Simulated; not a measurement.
# B4Tm2, PBE: a self-consistent calculation at fixed positions

Program: an electronic-structure code (development build), plane waves with its own PAW datasets. The cell is disordered. It was generated, and needn't be a real material.

## Input

Lengths are in Å, energies in eV and positions fractional. Keys for the starting density, mixing and convergence are left out.

```yaml
crystal:
  lattice:
    - [3.72879, -0.210379, -0.762145]
    - [0.55643, 4.901468, -0.39429]
    - [-0.525869, -0.081564, 3.978675]
  atoms:
    - { symbol: B, position: [0.895817, 0.189202, 0.193533] }
    - { symbol: B, position: [0.218346, 0.320276, 0.606509] }
    - { symbol: B, position: [0.684967, 0.440327, 0.423213] }
    - { symbol: B, position: [0.290633, 0.104846, 0.004579] }
    - { symbol: Tm, position: [0.694881, 0.987688, 0.602665] }
    - { symbol: Tm, position: [0.080874, 0.630516, 0.17036] }
kpoints:
  mp_grid: { grid: [5, 4, 5], shift: [0.5, 0.0, 0.0] }
magnetization:
  spin_polarized: false
scf:
  occupations: { method: fermi_dirac }
  lower_state_search: "off"
hamiltonian:
  pseudopotentials: { kind: paw }
  xc: pbe
basis:
  ecutwfc: 420
```

## Result

- Free energy: -26443.9978 eV per cell, -4407.3330 eV per atom (its zero depends on the PAW datasets)
- Energy extrapolated to zero smearing: -26443.7406 eV per cell
- Valence electrons: 58
- k-points at the start of the run: 51
- Spin: not polarised

Electrons near each atom are the smooth valence density's integral over a sphere (radii in Å: B 1.15, Tm 1.40). The spheres may overlap, only waves up to 11 Å⁻¹ are summed, and the values aren't ionic charges.

| Atom | Electrons |
|---|---|
| B 1 | 3.24 |
| B 2 | 2.95 |
| B 3 | 2.96 |
| B 4 | 2.79 |
| Tm 5 | 21.45 |
| Tm 6 | 21.29 |

Long-wave Fourier components of the smooth valence density, as its integral over the cell times exp(-iG·r), in electrons:

| h k l | d, Å | Re | Im |
|---|---|---|---|
| 0 1 0 | 4.913 | 5.69 | 9.41 |
| 0 0 1 | 3.778 | -6.26 | -6.45 |
| 1 0 0 | 3.602 | 9.87 | 7.21 |
| 1 0 -1 | 3.161 | 25.3 | -0.82 |
| 0 1 -1 | 3.145 | -24.0 | -14.4 |
| 1 1 0 | 2.957 | -10.4 | 27.2 |
| 0 1 1 | 2.865 | -5.96 | 22.8 |
| 1 -1 0 | 2.856 | -17.4 | 9.72 |
| 1 1 -1 | 2.805 | -0.42 | -1.78 |
| 1 -1 -1 | 2.532 | 7.96 | -23.3 |
| 0 2 0 | 2.457 | 12.5 | -12.0 |
| 1 0 1 | 2.269 | -2.34 | -26.4 |
| 0 2 -1 | 2.156 | 2.23 | -16.9 |
| 1 -1 1 | 2.088 | -13.4 | -2.56 |

This state isn't known to be the ground state.
